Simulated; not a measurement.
# V2Pr2Ge2, PBE: a self-consistent calculation at fixed positions

Program: an electronic-structure code (development build), plane waves with its own PAW datasets. The cell is a known structure type with other elements put in, then strained and with its atoms displaced. It was generated, and needn't be a real material.

## Input

Lengths are in Å, energies in eV and positions fractional. Keys for the starting density, mixing and convergence are left out.

```yaml
crystal:
  lattice:
    - [3.93337, -0.026503, -0.078404]
    - [-0.026503, 4.100334, 0.023322]
    - [-0.149915, 0.044594, 8.013688]
  atoms:
    - { symbol: V, position: [0.750236, 0.293368, 0.000928] }
    - { symbol: V, position: [0.202537, 0.698513, 0.004766] }
    - { symbol: Pr, position: [0.233923, 0.252303, 0.657282] }
    - { symbol: Pr, position: [0.805215, 0.716439, 0.382233] }
    - { symbol: Ge, position: [0.248573, 0.194548, 0.220751] }
    - { symbol: Ge, position: [0.729697, 0.706211, 0.806387] }
kpoints:
  mp_grid: { grid: [5, 5, 3], shift: [0.5, 0.0, 0.5] }
magnetization:
  spin_polarized: false
scf:
  occupations: { method: fermi_dirac }
  lower_state_search: "off"
hamiltonian:
  pseudopotentials: { kind: paw }
  xc: pbe
basis:
  ecutwfc: 420
```

## Result

- Free energy: -28284.7174 eV per cell, -4714.1196 eV per atom (its zero depends on the PAW datasets)
- Energy extrapolated to zero smearing: -28284.2676 eV per cell
- Valence electrons: 80
- k-points at the start of the run: 38
- Spin: not polarised

Electrons near each atom are the smooth valence density's integral over a sphere (radii in Å: V 1.40, Pr 1.40, Ge 1.40). The spheres may overlap, only waves up to 11 Å⁻¹ are summed, and the values aren't ionic charges.

| Atom | Electrons |
|---|---|
| V 1 | 12.28 |
| V 2 | 12.26 |
| Pr 3 | 10.47 |
| Pr 4 | 10.45 |
| Ge 5 | 13.09 |
| Ge 6 | 13.35 |

Long-wave Fourier components of the smooth valence density, as its integral over the cell times exp(-iG·r), in electrons:

| h k l | d, Å | Re | Im |
|---|---|---|---|
| 0 0 1 | 8.009 | 16.6 | 0.80 |
| 0 1 0 | 4.100 | -7.00 | -0.08 |
| 0 0 2 | 4.004 | -1.55 | 3.18 |
| 1 0 0 | 3.931 | 5.02 | -0.06 |
| 0 1 1 | 3.666 | -13.6 | -5.00 |
| 0 1 -1 | 3.634 | 3.96 | 5.75 |
| 1 0 -1 | 3.584 | 10.6 | 3.62 |
| 1 0 1 | 3.476 | -10.2 | -1.30 |
| 0 1 2 | 2.880 | -24.6 | 0.10 |
| 1 0 -2 | 2.861 | 22.5 | 4.18 |
| 1 -1 0 | 2.856 | 12.0 | -8.64 |
| 0 1 -2 | 2.849 | 12.5 | 7.38 |
| 1 1 0 | 2.819 | -13.4 | -4.26 |
| 1 0 2 | 2.753 | -15.4 | 4.67 |

This state isn't known to be the ground state.
